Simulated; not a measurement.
# Ti2C2, PBE +U with spin-orbit coupling: a self-consistent calculation at fixed positions

Program: an electronic-structure code (development build), plane waves with its own PAW datasets. The cell is strained, with displaced atoms. It was generated, and needn't be a real material.

## Input

Lengths are in Å, energies in eV and positions fractional. Keys for the starting density, mixing and convergence are left out.

```yaml
crystal:
  lattice:
    - [-2.213037, 4.277685, 2.211153]
    - [2.302872, 0.041644, 2.2177]
    - [2.305513, 2.165578, 0.039004]
  atoms:
    - { symbol: Ti, position: [0.244508, 0.807948, 0.468989], spin: 1, spin_axis: [0.72883, 0.68459, 0.01233] }
    - { symbol: Ti, position: [0.771897, 0.291296, 0.456412], spin: 1, spin_axis: [0.72883, 0.68459, 0.01233] }
    - { symbol: C, position: [0.013368, 0.053689, 0.987544] }
    - { symbol: C, position: [0.48834, 0.473354, 0.068627] }
kpoints:
  mp_grid: { grid: [4, 7, 7], shift: [0.0, 0.0, 0.5] }
magnetization:
  noncollinear: true
  spin_orbit: true
scf:
  occupations: { method: fermi_dirac }
hamiltonian:
  pseudopotentials: { kind: paw_fr }
  xc: pbe
  hubbard:
    projectors: all-electron-ortho-atomic
    sites: [{ species: Ti, l: d, u: 7.34, j: 0.69 }]
basis:
  ecutwfc: 420
```

## Result

- Free energy: -5491.6875 eV per cell, -1372.9219 eV per atom (its zero depends on the PAW datasets)
- Energy extrapolated to zero smearing: -5491.6836 eV per cell
- Valence electrons: 32
- k-points at the start of the run: 196
- Spin: spinor wavefunctions, with every site's spin moment under 0.01 μB

Electrons near each atom are the smooth valence density's integral over a sphere (radii in Å: Ti 1.40, C 1.06). The spheres may overlap, only waves up to 11 Å⁻¹ are summed, and the values aren't ionic charges.

| Atom | Electrons |
|---|---|
| Ti 1 | 11.45 |
| Ti 2 | 11.21 |
| C 3 | 4.05 |
| C 4 | 3.91 |

Eigenvalues of the Hubbard occupation matrices (spin and orbital together):

- Ti 1 3d: 0.14 0.14 0.14 0.14 0.17 0.17 0.38 0.38 0.43 0.43
- Ti 2 3d: 0.13 0.13 0.15 0.15 0.17 0.17 0.37 0.37 0.43 0.43

Long-wave Fourier components of the smooth valence density, as its integral over the cell times exp(-iG·r), in electrons:

| h k l | d, Å | Re | Im |
|---|---|---|---|
| 1 0 0 | 5.052 | 1.65 | -0.64 |
| 0 1 1 | 2.760 | -1.21 | 0.08 |
| 0 1 0 | 2.647 | 0.59 | -1.30 |
| 1 0 1 | 2.601 | -0.42 | 0.64 |
| 1 1 1 | 2.594 | -8.57 | 0.52 |
| 0 0 1 | 2.533 | -8.24 | -3.61 |
| 1 -1 0 | 2.528 | -7.91 | -2.87 |
| 2 0 0 | 2.526 | -8.18 | 1.21 |
| 1 -1 -1 | 2.281 | 14.3 | 1.16 |
| 1 1 0 | 2.196 | 12.9 | -4.04 |
| 2 0 1 | 2.141 | 13.0 | 0.76 |
| 1 0 -1 | 2.032 | -0.99 | -0.51 |
| 2 1 1 | 2.023 | -0.83 | -0.26 |
| 2 -1 0 | 2.006 | -2.08 | -0.16 |

This state isn't known to be the ground state.
